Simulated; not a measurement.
# MgLiSnPd, r2SCAN: a self-consistent calculation at fixed positions

Program: an electronic-structure code (development build), plane waves with its own PAW datasets. The cell is a crystal's, with a point defect. It was generated, and needn't be a real material.

## Input

Lengths are in Å, energies in eV and positions fractional. Keys for the starting density, mixing and convergence are left out.

```yaml
crystal:
  lattice:
    - [0.026345, 3.328442, 3.327611]
    - [3.155662, 0.125198, 3.228758]
    - [3.28453, 3.358457, -0.00367]
  atoms:
    - { symbol: Mg, position: [0.978794, 0.017904, 0.993025] }
    - { symbol: Li, position: [0.760613, 0.722318, 0.75956] }
    - { symbol: Sn, position: [0.551948, 0.475184, 0.473206] }
    - { symbol: Pd, position: [0.238593, 0.201967, 0.295445] }
kpoints:
  mp_grid: { grid: [5, 5, 5], shift: [0.0, 0.5, 0.5] }
magnetization:
  spin_polarized: false
scf:
  occupations: { method: fermi_dirac }
  lower_state_search: "off"
hamiltonian:
  pseudopotentials: { kind: paw }
  xc: r2scan
basis:
  ecutwfc: 500
```

## Result

- Free energy: -15157.9540 eV per cell, -3789.4885 eV per atom (its zero depends on the PAW datasets)
- Energy extrapolated to zero smearing: -15157.9326 eV per cell
- Valence electrons: 45
- k-points at the start of the run: 63
- Spin: not polarised

Electrons near each atom are the smooth valence density's integral over a sphere (radii in Å: Mg 1.40, Li 1.40, Sn 1.40, Pd 1.40). The spheres may overlap, only waves up to 11 Å⁻¹ are summed, and the values aren't ionic charges.

| Atom | Electrons |
|---|---|
| Mg 1 | 8.97 |
| Li 2 | 2.83 |
| Sn 3 | 12.38 |
| Pd 4 | 17.42 |

Long-wave Fourier components of the smooth valence density, as the integral over the cell of the density times exp(-iG·r), in electrons:

| h k l | d, Å | Re | Im |
|---|---|---|---|
| 0 0 1 | 3.822 | -5.60 | -12.3 |
| 1 1 1 | 3.813 | -3.10 | 12.1 |
| 1 0 0 | 3.772 | -0.37 | -7.34 |
| 0 1 0 | 3.623 | 1.89 | -13.0 |
| 1 1 0 | 3.278 | 2.46 | -6.12 |
| 1 0 1 | 3.277 | 1.77 | 2.83 |
| 0 1 1 | 3.203 | 1.25 | 1.84 |
| 2 1 1 | 2.353 | 22.8 | 0.63 |
| 1 1 2 | 2.348 | 23.0 | -0.08 |
| 1 0 -1 | 2.329 | 21.8 | 0.74 |
| 0 1 -1 | 2.283 | 21.1 | 4.21 |
| 1 2 1 | 2.254 | 21.7 | 4.27 |
| 1 -1 0 | 2.237 | 21.1 | -3.60 |
| 2 1 2 | 2.010 | -0.39 | -3.64 |

This state isn't known to be the ground state.
